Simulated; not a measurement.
# Zn4As6Br2, a composed functional: a self-consistent calculation at fixed positions

Program: an electronic-structure code (development build), plane waves with its own PAW datasets. The cell is a known structure type with other elements put in, at an estimated volume. It was generated, and needn't be a real material.

## Input

Lengths are in Å, energies in eV and positions fractional. Keys for the starting density, mixing and convergence are left out.

```yaml
crystal:
  lattice:
    - [3.934004, 4.426424, 0.0]
    - [3.934004, -4.426424, 0.0]
    - [1.312244, 0.0, -7.220789]
  atoms:
    - { symbol: Zn, position: [0.147, 0.853, 0.0] }
    - { symbol: Zn, position: [0.853, 0.147, 0.5] }
    - { symbol: Zn, position: [0.651, 0.357, 0.92] }
    - { symbol: Zn, position: [0.357, 0.651, 0.42] }
    - { symbol: As, position: [0.168, 0.092, 0.685] }
    - { symbol: As, position: [0.092, 0.168, 0.185] }
    - { symbol: As, position: [0.042, 0.458, 0.995] }
    - { symbol: As, position: [0.458, 0.042, 0.495] }
    - { symbol: As, position: [0.418, 0.338, 0.21] }
    - { symbol: As, position: [0.338, 0.418, 0.71] }
    - { symbol: Br, position: [0.623, 0.875, 0.93] }
    - { symbol: Br, position: [0.875, 0.623, 0.43] }
kpoints:
  mp_grid: { grid: [3, 3, 3], shift: [0.0, 0.0, 0.5] }
magnetization:
  spin_polarized: false
scf:
  occupations: { method: fermi_dirac, width: 0.0878 }
  lower_state_search: "off"
hamiltonian:
  pseudopotentials: { kind: paw }
  xc: { exchange: r2scan, correlation: pbe }
basis:
  ecutwfc: 500
```

## Result

- Free energy: -48071.0076 eV per cell, -4005.9173 eV per atom (its zero depends on the PAW datasets)
- Energy extrapolated to zero smearing: -48071.0076 eV per cell
- Valence electrons: 152
- k-points at the start of the run: 10
- Spin: not polarised

Electrons near each atom are the smooth valence density's integral over a sphere (radii in Å: Zn 1.40, As 1.40, Br 1.40). The spheres may overlap, only waves up to 11 Å⁻¹ are summed, and the values aren't ionic charges.

| Atom | Electrons |
|---|---|
| Zn 1 | 11.23 |
| Zn 2 | 11.23 |
| Zn 3 | 11.21 |
| Zn 4 | 11.21 |
| As 5 | 14.77 |
| As 6 | 14.77 |
| As 7 | 14.44 |
| As 8 | 14.44 |
| As 9 | 14.49 |
| As 10 | 14.49 |
| Br 11 | 6.10 |
| Br 12 | 6.10 |

Long-wave Fourier components of the smooth valence density, as its integral over the cell times exp(-iG·r), in electrons:

| h k l | d, Å | Re | Im |
|---|---|---|---|
| 0 1 0 | 5.827 | -0.94 | -35.3 |
| 1 0 0 | 5.827 | -0.94 | -35.3 |
| 1 0 1 | 4.866 | 19.2 | -1.15 |
| 0 1 1 | 4.866 | -19.2 | 1.15 |
| 1 -1 0 | 4.426 | 11.1 | 0.00 |
| 0 1 -1 | 4.263 | -18.0 | -2.28 |
| 1 0 -1 | 4.263 | 18.0 | 2.28 |
| 1 1 0 | 3.871 | 5.79 | -1.01 |
| 1 -1 1 | 3.774 | 3.89 | -13.7 |
| 1 -1 -1 | 3.774 | -3.89 | -13.7 |
| 0 0 2 | 3.610 | 20.5 | -4.28 |
| 0 1 2 | 3.273 | -13.0 | 8.26 |
| 1 0 2 | 3.273 | -13.0 | 8.26 |
| 0 2 0 | 2.914 | 7.78 | -0.05 |

This state isn't known to be the ground state.
